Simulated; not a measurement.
# V2O2I2, PBE +U: a self-consistent calculation at fixed positions

Program: an electronic-structure code (development build), plane waves with its own PAW datasets. The cell is a known structure type with other elements put in, then strained and with its atoms displaced. It was generated, and needn't be a real material.

## Input

Lengths are in Å, energies in eV and positions fractional. Keys for the starting density, mixing and convergence are left out.

```yaml
crystal:
  lattice:
    - [4.109533, 0.003639, -0.000913]
    - [0.003258, 3.674803, 0.001689]
    - [-0.002037, 0.004211, 9.155232]
  atoms:
    - { symbol: V, position: [0.252764, 0.301518, 0.09541] }
    - { symbol: V, position: [0.766815, 0.69884, 0.887676] }
    - { symbol: O, position: [0.262703, 0.768729, 0.939097] }
    - { symbol: O, position: [0.757196, 0.243737, 0.032938] }
    - { symbol: I, position: [0.255482, 0.754982, 0.309879] }
    - { symbol: I, position: [0.764605, 0.207044, 0.682022] }
kpoints:
  mp_grid: { grid: [5, 5, 2], shift: [0.0, 0.5, 0.5] }
magnetization:
  spin_polarized: true
scf:
  occupations: { method: fermi_dirac }
hamiltonian:
  pseudopotentials: { kind: paw }
  xc: pbe
  hubbard:
    projectors: all-electron-ortho-atomic
    sites: [{ species: V, l: d, u_eff: 4.16 }]
basis:
  ecutwfc: 420
```

## Result

- Free energy: -21982.9306 eV per cell, -3663.8218 eV per atom (its zero depends on the PAW datasets)
- Energy extrapolated to zero smearing: -21982.9303 eV per cell
- Valence electrons: 72
- k-points at the start of the run: 25
- Spin: collinear
- Total spin moment of the cell: about 0.0 μB

Electrons near each atom are the smooth valence density's integral over a sphere (radii in Å: V 1.40, O 0.95, I 1.40). The spheres may overlap, only waves up to 11 Å⁻¹ are summed, and the values aren't ionic charges. The spin moments are the program's own, from other spheres that don't overlap.

| Atom | Electrons | Spin moment, μB |
|---|---|---|
| V 1 | 11.85 | -1.69 |
| V 2 | 11.98 | 1.66 |
| O 3 | 5.62 | -0.01 |
| O 4 | 5.63 | 0.02 |
| I 5 | 15.18 | 0.05 |
| I 6 | 15.21 | -0.04 |

Long-wave Fourier components of the smooth valence density, as its integral over the cell times exp(-iG·r), in electrons:

| h k l | d, Å | Re | Im |
|---|---|---|---|
| 0 0 1 | 9.155 | 18.0 | 1.71 |
| 0 0 2 | 4.578 | -4.39 | 1.19 |
| 1 0 0 | 4.109 | 1.41 | -0.07 |
| 1 0 -1 | 3.750 | 30.5 | -2.83 |
| 1 0 1 | 3.748 | -30.2 | 1.00 |
| 0 1 0 | 3.675 | -1.58 | 0.39 |
| 0 1 1 | 3.411 | 2.23 | 1.92 |
| 0 1 -1 | 3.409 | -12.4 | -2.78 |
| 1 0 -2 | 3.059 | -4.03 | 0.23 |
| 1 0 2 | 3.057 | 3.33 | -0.32 |
| 0 0 3 | 3.052 | 18.4 | 1.97 |
| 0 1 2 | 2.867 | -35.6 | -4.94 |
| 0 1 -2 | 2.864 | 30.1 | -1.74 |
| 1 1 0 | 2.742 | 12.1 | 1.12 |

This state isn't known to be the ground state.
